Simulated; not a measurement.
# SnP, a composed functional: a self-consistent calculation at fixed positions

Program: an electronic-structure code (development build), plane waves with its own PAW datasets. The cell matches entry 4343767 of the Crystallography Open Database, at 0.977 times its volume per atom.

## Input

Lengths are in Å, energies in eV and positions fractional. Keys for the starting density, mixing and convergence are left out.

```yaml
crystal:
  lattice:
    - [0.0, 3.801977, 0.0]
    - [3.801977, 0.0, 0.0]
    - [1.900988, 1.900988, -2.958913]
  atoms:
    - { symbol: Sn, position: [0.0, 0.0, 0.0] }
    - { symbol: P, position: [0.428, 0.428, 0.144] }
kpoints:
  mp_grid: { grid: [6, 6, 6], shift: [0.0, 0.0, 0.0] }
magnetization:
  spin_polarized: false
scf:
  occupations: { method: fermi_dirac }
  lower_state_search: "off"
hamiltonian:
  pseudopotentials: { kind: paw }
  xc: { exchange: r2scan, correlation: pbesol }
basis:
  ecutwfc: 500
```

## Result

- Free energy: -6809.4885 eV per cell, -3404.7442 eV per atom (its zero depends on the PAW datasets)
- Energy extrapolated to zero smearing: -6809.4778 eV per cell
- Valence electrons: 19
- k-points at the start of the run: 30
- Spin: not polarised

Electrons near each atom are the smooth valence density's integral over a sphere (radii in Å: Sn 1.40, P 1.39). The spheres may overlap, only waves up to 11 Å⁻¹ are summed, and the values aren't ionic charges.

| Atom | Electrons |
|---|---|
| Sn 1 | 12.24 |
| P 2 | 4.60 |

Long-wave Fourier components of the smooth valence density, as its integral over the cell times exp(-iG·r), in electrons:

| h k l | d, Å | Re | Im |
|---|---|---|---|
| 0 1 0 | 3.199 | 6.71 | -0.90 |
| 0 1 1 | 3.199 | 6.71 | 0.90 |
| 1 0 1 | 3.199 | 6.71 | 0.90 |
| 1 0 0 | 3.199 | 6.71 | -0.90 |
| 0 0 1 | 2.959 | 9.12 | -1.43 |
| 1 1 1 | 2.688 | 8.73 | 0.00 |
| 1 -1 0 | 2.688 | 8.73 | 0.00 |
| 1 1 0 | 1.990 | 5.35 | 0.20 |
| 1 1 2 | 1.990 | 5.35 | -0.20 |
| 1 -1 1 | 1.990 | 5.35 | -0.20 |
| 1 -1 -1 | 1.990 | 5.35 | 0.20 |
| 0 2 1 | 1.901 | 4.99 | 0.00 |
| 2 0 1 | 1.901 | 4.99 | 0.00 |
| 0 1 -1 | 1.751 | 4.30 | 0.10 |

This state isn't known to be the ground state.
